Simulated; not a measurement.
# Co2F4, a composed functional: a self-consistent calculation at fixed positions

Program: an electronic-structure code (development build), plane waves with its own PAW datasets. The cell is a known structure type with other elements put in, at an estimated volume. It was generated, and needn't be a real material.

## Input

Lengths are in Å, energies in eV and positions fractional. Keys for the starting density, mixing and convergence are left out.

```yaml
crystal:
  lattice:
    - [4.510515, 0.0, 0.0]
    - [0.0, 4.510515, 0.0]
    - [0.0, 0.0, 3.004837]
  atoms:
    - { symbol: Co, position: [0.0, 0.0, 0.0] }
    - { symbol: Co, position: [0.5, 0.5, 0.5] }
    - { symbol: F, position: [0.3035, 0.3035, 0.0] }
    - { symbol: F, position: [0.1965, 0.8035, 0.5] }
    - { symbol: F, position: [0.6965, 0.6965, 0.0] }
    - { symbol: F, position: [0.8035, 0.1965, 0.5] }
kpoints:
  mp_grid: { grid: [3, 3, 4], shift: [0, 0, 0] }
magnetization:
  spin_polarized: false
scf:
  occupations: { method: gaussian, width: 0.0531 }
hamiltonian:
  pseudopotentials: { kind: paw }
  xc:
    exchange: pbe
    correlation: pbe
    exx: { coeff: 0.324, omega: 0.119 }
basis:
  ecutwfc: 420
```

## Result

The hybrid ran on the mesh above. Its free energy and density were then corrected to a 4×4×6 mesh, by adding the change that a PBE run showed between the two meshes.

- Free energy: -13477.8121 eV per cell, -2246.3020 eV per atom (its zero depends on the PAW datasets)
- Valence electrons: 62
- k-points at the start of the run: 9
- Spin: not polarised

Electrons near each atom are the smooth valence density's integral over a sphere (radii in Å: Co 1.39, F 0.96). The spheres may overlap, only waves up to 11 Å⁻¹ are summed, and the values aren't ionic charges.

| Atom | Electrons |
|---|---|
| Co 1 | 17.17 |
| Co 2 | 17.17 |
| F 3 | 6.81 |
| F 4 | 6.81 |
| F 5 | 6.81 |
| F 6 | 6.81 |

Long-wave Fourier components of the smooth valence density, as its integral over the cell times exp(-iG·r), in electrons:

| h k l | d, Å | Re | Im |
|---|---|---|---|
| 1 1 0 | 3.189 | 28.1 | 0.00 |
| 1 -1 0 | 3.189 | 28.1 | 0.00 |
| 0 1 1 | 2.501 | 16.2 | 0.00 |
| 0 1 -1 | 2.501 | 16.2 | 0.00 |
| 1 0 1 | 2.501 | 16.2 | 0.00 |
| 1 0 -1 | 2.501 | 16.2 | 0.00 |
| 0 2 0 | 2.255 | 7.19 | 0.00 |
| 2 0 0 | 2.255 | 7.19 | 0.00 |
| 1 1 1 | 2.187 | -15.5 | 0.00 |
| 1 1 -1 | 2.187 | -15.5 | 0.00 |
| 1 -1 1 | 2.187 | 15.5 | 0.00 |
| 1 -1 -1 | 2.187 | 15.5 | 0.00 |
| 1 2 0 | 2.017 | 9.67 | 0.00 |
| 1 -2 0 | 2.017 | -9.67 | 0.00 |

This state isn't known to be the ground state.
